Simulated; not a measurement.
# LiW, BLYP: a self-consistent calculation at fixed positions

Program: an electronic-structure code (development build), plane waves with its own PAW datasets. The cell is a known structure type with other elements put in, at an estimated volume. It was generated, and needn't be a real material.

## Input

Lengths are in Å, energies in eV and positions fractional. Keys for the starting density, mixing and convergence are left out.

```yaml
crystal:
  lattice:
    - [0.0, 2.220122, 2.220122]
    - [2.220122, 0.0, 2.220122]
    - [2.220122, 2.220122, 0.0]
  atoms:
    - { symbol: Li, position: [0.0, 0.0, 0.0] }
    - { symbol: W, position: [0.5, 0.5, 0.5] }
kpoints:
  mp_grid: { grid: [7, 7, 7], shift: [0.0, 0.0, 0.0] }
magnetization:
  spin_polarized: false
scf:
  occupations: { method: fermi_dirac }
  lower_state_search: "off"
hamiltonian:
  pseudopotentials: { kind: paw }
  xc: blyp
basis:
  ecutwfc: 420
```

## Result

- Free energy: -10610.1875 eV per cell, -5305.0937 eV per atom (its zero depends on the PAW datasets)
- Energy extrapolated to zero smearing: -10610.1593 eV per cell
- Valence electrons: 17
- k-points at the start of the run: 20
- Spin: not polarised

Electrons near each atom are the smooth valence density's integral over a sphere (radii in Å: Li 1.40, W 1.40). The spheres may overlap, only waves up to 11 Å⁻¹ are summed, and the values aren't ionic charges.

| Atom | Electrons |
|---|---|
| Li 1 | 5.35 |
| W 2 | 12.61 |

Long-wave Fourier components of the smooth valence density, as its integral over the cell times exp(-iG·r), in electrons:

| h k l | d, Å | Re | Im |
|---|---|---|---|
| 0 0 1 | 2.564 | -4.23 | 0.00 |
| 0 1 0 | 2.564 | -4.23 | 0.00 |
| 1 0 0 | 2.564 | -4.23 | 0.00 |
| 1 1 1 | 2.564 | -4.23 | 0.00 |
| 0 1 1 | 2.220 | 6.34 | 0.00 |
| 1 0 1 | 2.220 | 6.34 | 0.00 |
| 1 1 0 | 2.220 | 6.34 | 0.00 |
| 0 1 -1 | 1.570 | 3.39 | 0.00 |
| 1 0 -1 | 1.570 | 3.39 | 0.00 |
| 1 1 2 | 1.570 | 3.39 | 0.00 |
| 1 2 1 | 1.570 | 3.39 | 0.00 |
| 1 -1 0 | 1.570 | 3.39 | 0.00 |
| 2 1 1 | 1.570 | 3.39 | 0.00 |
| 0 1 2 | 1.339 | -0.06 | 0.00 |

This state isn't known to be the ground state.
